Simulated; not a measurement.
# As8Sr6, a composed functional: a self-consistent calculation at fixed positions

Program: an electronic-structure code (development build), plane waves with its own PAW datasets. The cell is a slab in vacuum. It was generated, and needn't be a real material.

## Input

Lengths are in Å, energies in eV and positions fractional. Keys for the starting density, mixing and convergence are left out.

```yaml
crystal:
  lattice:
    - [12.77324, 0.0, 0.0]
    - [2.006117, -7.703663, 0.0]
    - [0.0, 0.0, 20.67190839]
  atoms:
    - { symbol: As, position: [0.19401, 0.289146, 0.53376019] }
    - { symbol: As, position: [0.261922, 0.955185, 0.57209508] }
    - { symbol: As, position: [0.506335, 0.362129, 0.41118603] }
    - { symbol: As, position: [0.81323, 0.824169, 0.58881397] }
    - { symbol: As, position: [0.095874, 0.874758, 0.58478989] }
    - { symbol: As, position: [0.167516, 0.357895, 0.42617157] }
    - { symbol: As, position: [0.597734, 0.959295, 0.5524295] }
    - { symbol: As, position: [0.872121, 0.225092, 0.53348588] }
    - { symbol: Sr, position: [0.078256, 0.032292, 0.44159203] }
    - { symbol: Sr, position: [0.654193, 0.607077, 0.50382967] }
    - { symbol: Sr, position: [0.30581, 0.576837, 0.48811184] }
    - { symbol: Sr, position: [0.970525, 0.557172, 0.51270236] }
    - { symbol: Sr, position: [0.739212, 0.013751, 0.43511502] }
    - { symbol: Sr, position: [0.374746, 0.075026, 0.44286819] }
kpoints:
  mp_grid: { grid: [2, 3, 1], shift: [0.5, 0.5, 0.0] }
magnetization:
  spin_polarized: false
scf:
  occupations: { method: fermi_dirac, width: 0.0138 }
  lower_state_search: "off"
hamiltonian:
  pseudopotentials: { kind: paw }
  xc: { exchange: r2scan, correlation: pbe }
efield:
  axis: 3
  dipole_correction: true
basis:
  ecutwfc: 500
```

## Result

- Free energy: -60241.5479 eV per cell, -4302.9677 eV per atom (its zero depends on the PAW datasets)
- Energy extrapolated to zero smearing: -60241.5413 eV per cell
- Valence electrons: 180
- k-points at the start of the run: 3
- Spin: not polarised

Electrons near each atom are the smooth valence density's integral over a sphere (radii in Å: As 1.40, Sr 1.40). The spheres may overlap, only waves up to 11 Å⁻¹ are summed, and the values aren't ionic charges.

| Atom | Electrons |
|---|---|
| As 1 | 14.15 |
| As 2 | 13.94 |
| As 3 | 13.83 |
| As 4 | 13.71 |
| As 5 | 13.87 |
| As 6 | 14.23 |
| As 7 | 13.84 |
| As 8 | 13.75 |
| Sr 9 | 8.00 |
| Sr 10 | 7.97 |
| Sr 11 | 8.00 |
| Sr 12 | 8.01 |
| Sr 13 | 7.96 |
| Sr 14 | 8.00 |

Long-wave Fourier components of the smooth valence density, as the integral over the cell of the density times exp(-iG·r), in electrons:

| h k l | d, Å | Re | Im |
|---|---|---|---|
| 0 0 1 | 20.672 | -164 | 8.20 |
| 1 0 0 | 12.361 | 14.0 | -17.4 |
| 1 0 1 | 10.609 | -18.4 | 28.8 |
| 1 0 -1 | 10.609 | -7.93 | 2.68 |
| 0 0 2 | 10.336 | 122 | -15.1 |
| 1 0 2 | 7.929 | 20.1 | -32.7 |
| 1 0 -2 | 7.929 | 1.87 | 10.2 |
| 0 1 0 | 7.704 | 26.0 | -14.2 |
| 1 1 0 | 7.433 | -16.4 | 6.83 |
| 0 1 1 | 7.219 | -44.1 | 32.6 |
| 0 1 -1 | 7.219 | -0.43 | -4.58 |
| 1 1 1 | 6.994 | 23.0 | -5.10 |
| 1 1 -1 | 6.994 | 9.30 | -3.17 |
| 0 0 3 | 6.891 | -67.0 | 19.8 |

This state isn't known to be the ground state.
